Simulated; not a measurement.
# AgCrSe2, HSE06: a self-consistent calculation at fixed positions

Program: an electronic-structure code (development build), plane waves with its own PAW datasets. The cell is a known structure type with other elements put in, at an estimated volume. It was generated, and needn't be a real material.

## Input

Lengths are in Å, energies in eV and positions fractional. Keys for the starting density, mixing and convergence are left out.

```yaml
crystal:
  lattice:
    - [1.835745, 3.179597, 0.0]
    - [-1.835745, 3.179597, 0.0]
    - [0.0, -2.119731, 7.166829]
  atoms:
    - { symbol: Ag, position: [0.156, 0.156, 0.468] }
    - { symbol: Cr, position: [0.0, 0.0, 0.0], spin: 3.0 }
    - { symbol: Se, position: [0.2713, 0.2713, 0.8139] }
    - { symbol: Se, position: [0.7341, 0.7341, 0.2023] }
kpoints:
  mp_grid: { grid: [3, 3, 2], shift: [0, 0, 0] }
magnetization:
  spin_polarized: true
scf:
  occupations: { method: cold, width: 0.0435 }
hamiltonian:
  pseudopotentials: { kind: paw }
  xc: hse06
basis:
  ecutwfc: 420
```

## Result

The hybrid ran on the mesh above. Its free energy and density were then corrected to a 6×6×3 mesh, by adding the change that a PBE run showed between the two meshes.

- Free energy: -21913.9672 eV per cell, -5478.4918 eV per atom (its zero depends on the PAW datasets)
- Valence electrons: 65
- k-points at the start of the run: 8
- Spin: collinear
- Total spin moment of the cell: about 3.0 μB

Electrons near each atom are the smooth valence density's integral over a sphere (radii in Å: Ag 1.40, Cr 1.40, Se 1.40). The spheres may overlap, only waves up to 11 Å⁻¹ are summed, and the values aren't ionic charges. The spin moments are the program's own, from other spheres that don't overlap.

| Atom | Electrons | Spin moment, μB |
|---|---|---|
| Ag 1 | 17.98 | -0.01 |
| Cr 2 | 13.26 | 2.99 |
| Se 3 | 15.22 | -0.13 |
| Se 4 | 15.15 | -0.10 |

Long-wave Fourier components of the smooth valence density, as its integral over the cell times exp(-iG·r), in electrons:

| h k l | d, Å | Re | Im |
|---|---|---|---|
| 0 0 1 | 7.167 | 5.83 | -4.00 |
| 0 0 2 | 3.583 | 4.96 | 7.40 |
| 1 0 0 | 3.145 | 14.3 | -10.8 |
| 1 1 -1 | 3.145 | 14.3 | 10.8 |
| 0 1 0 | 3.145 | 14.3 | -10.8 |
| 1 0 -1 | 3.049 | -16.9 | 11.1 |
| 0 1 -1 | 3.049 | -16.9 | 11.1 |
| 1 1 0 | 3.049 | -16.9 | -11.1 |
| 1 0 1 | 2.737 | 18.5 | 7.07 |
| 0 1 1 | 2.737 | 18.5 | 7.07 |
| 1 1 -2 | 2.737 | 18.5 | -7.07 |
| 1 0 -2 | 2.557 | -0.28 | -11.9 |
| 0 1 -2 | 2.557 | -0.28 | -11.9 |
| 1 1 1 | 2.557 | -0.28 | 11.9 |

This state isn't known to be the ground state.
